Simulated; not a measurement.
# W2BiFeO8, a composed functional: a self-consistent calculation at fixed positions

Program: an electronic-structure code (development build), plane waves with its own PAW datasets. The cell is a known structure type with other elements put in, at an estimated volume, with no exact symmetry. It was generated, and needn't be a real material.

## Input

Lengths are in Å, energies in eV and positions fractional. Keys for the starting density, mixing and convergence are left out.

```yaml
crystal:
  lattice:
    - [6.11468, 0.0, 0.0]
    - [-2.122541, 5.744125, 0.0]
    - [-0.163568, -2.112102, 4.572651]
  atoms:
    - { symbol: W, position: [0.0449, 0.6198, 0.3987] }
    - { symbol: W, position: [0.3816, 0.5812, 0.8943] }
    - { symbol: Bi, position: [0.7119, 0.0995, 0.6489] }
    - { symbol: Fe, position: [0.2125, 0.1007, 0.1463] }
    - { symbol: O, position: [0.167, 0.794, 0.186] }
    - { symbol: O, position: [0.943, 0.847, 0.621] }
    - { symbol: O, position: [0.796, 0.367, 0.119] }
    - { symbol: O, position: [0.204, 0.392, 0.102] }
    - { symbol: O, position: [0.497, 0.365, 0.647] }
    - { symbol: O, position: [0.66, 0.815, 0.096] }
    - { symbol: O, position: [0.047, 0.411, 0.617] }
    - { symbol: O, position: [0.371, 0.792, 0.685] }
kpoints:
  mp_grid: { grid: [3, 4, 4], shift: [0.5, 0.5, 0.0] }
magnetization:
  spin_polarized: false
scf:
  occupations: { method: fermi_dirac }
  lower_state_search: "off"
hamiltonian:
  pseudopotentials: { kind: paw }
  xc: { exchange: r2scan, correlation: pbesol }
total_charge: -1
basis:
  ecutwfc: 500
```

## Result

- Free energy: -42282.1083 eV per cell, -3523.5090 eV per atom (its zero depends on the PAW datasets)
- Energy extrapolated to zero smearing: -42281.9618 eV per cell
- Valence electrons: 108
- k-points at the start of the run: 24
- Spin: not polarised

Electrons near each atom are the smooth valence density's integral over a sphere (radii in Å: W 1.40, Bi 1.40, Fe 1.40, O 0.95). The spheres may overlap, only waves up to 11 Å⁻¹ are summed, and the values aren't ionic charges.

| Atom | Electrons |
|---|---|
| W 1 | 13.99 |
| W 2 | 13.64 |
| Bi 3 | 12.60 |
| Fe 4 | 15.68 |
| O 5 | 5.93 |
| O 6 | 5.86 |
| O 7 | 5.84 |
| O 8 | 5.89 |
| O 9 | 5.80 |
| O 10 | 5.82 |
| O 11 | 5.84 |
| O 12 | 5.84 |

Long-wave Fourier components of the smooth valence density, as its integral over the cell times exp(-iG·r), in electrons:

| h k l | d, Å | Re | Im |
|---|---|---|---|
| 1 0 0 | 5.631 | 7.11 | -16.9 |
| 0 1 0 | 5.215 | -4.62 | 3.13 |
| 1 -1 0 | 4.889 | -7.73 | 6.35 |
| 0 0 1 | 4.573 | 3.24 | -0.31 |
| 0 1 -1 | 4.498 | -0.33 | -0.19 |
| 1 0 -1 | 3.935 | 2.58 | 3.76 |
| 1 -1 1 | 3.800 | -1.54 | 1.54 |
| 1 1 -1 | 3.285 | 15.0 | -34.2 |
| 1 0 1 | 3.259 | -21.1 | -26.6 |
| 1 1 0 | 3.248 | 2.70 | 7.19 |
| 2 -1 0 | 3.015 | -12.8 | -21.2 |
| 1 -1 -1 | 3.014 | 30.0 | 8.66 |
| 1 -2 1 | 2.912 | 15.7 | -25.4 |
| 0 1 1 | 2.889 | -0.56 | -5.90 |

This state isn't known to be the ground state.
